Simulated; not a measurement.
# Se2Ce2F2, PBE: a self-consistent calculation at fixed positions

Program: an electronic-structure code (development build), plane waves with its own PAW datasets. The cell is a known structure type with other elements put in, at an estimated volume. It was generated, and needn't be a real material.

## Input

Lengths are in Å, energies in eV and positions fractional. Keys for the starting density, mixing and convergence are left out.

```yaml
crystal:
  lattice:
    - [4.105158, 0.0, 0.0]
    - [0.0, 4.105158, 0.0]
    - [0.0, 0.0, 7.142707]
  atoms:
    - { symbol: Se, position: [0.25, 0.25, 0.6493] }
    - { symbol: Se, position: [0.75, 0.75, 0.3507] }
    - { symbol: Ce, position: [0.25, 0.25, 0.22921] }
    - { symbol: Ce, position: [0.75, 0.75, 0.77079] }
    - { symbol: F, position: [0.75, 0.25, 0.0] }
    - { symbol: F, position: [0.25, 0.75, 0.0] }
kpoints:
  mp_grid: { grid: [5, 5, 3], shift: [0.5, 0.5, 0.5] }
magnetization:
  spin_polarized: false
scf:
  occupations: { method: fermi_dirac, width: 0.0102 }
  lower_state_search: "off"
hamiltonian:
  pseudopotentials: { kind: paw }
  xc: pbe
basis:
  ecutwfc: 420
```

## Result

- Free energy: -25716.8897 eV per cell, -4286.1483 eV per atom (its zero depends on the PAW datasets)
- Energy extrapolated to zero smearing: -25716.8828 eV per cell
- Valence electrons: 70
- k-points at the start of the run: 12
- Spin: not polarised

Electrons near each atom are the smooth valence density's integral over a sphere (radii in Å: Se 1.40, Ce 1.40, F 0.96). The spheres may overlap, only waves up to 11 Å⁻¹ are summed, and the values aren't ionic charges.

| Atom | Electrons |
|---|---|
| Se 1 | 15.12 |
| Se 2 | 15.12 |
| Ce 3 | 9.23 |
| Ce 4 | 9.23 |
| F 5 | 6.70 |
| F 6 | 6.70 |

Long-wave Fourier components of the smooth valence density, as its integral over the cell times exp(-iG·r), in electrons:

| h k l | d, Å | Re | Im |
|---|---|---|---|
| 0 0 1 | 7.143 | -1.67 | 0.00 |
| 0 0 2 | 3.571 | -6.94 | 0.00 |
| 0 1 1 | 3.559 | 7.93 | 0.00 |
| 0 1 -1 | 3.559 | -7.93 | 0.00 |
| 1 0 1 | 3.559 | 7.93 | 0.00 |
| 1 0 -1 | 3.559 | -7.93 | 0.00 |
| 1 1 0 | 2.903 | -19.2 | 0.00 |
| 1 -1 0 | 2.903 | 19.2 | 0.00 |
| 0 1 2 | 2.694 | -21.2 | 0.00 |
| 0 1 -2 | 2.694 | 21.2 | 0.00 |
| 1 0 2 | 2.694 | -21.2 | 0.00 |
| 1 0 -2 | 2.694 | 21.2 | 0.00 |
| 1 1 1 | 2.689 | 21.3 | 0.00 |
| 1 1 -1 | 2.689 | 21.3 | 0.00 |

This state isn't known to be the ground state.
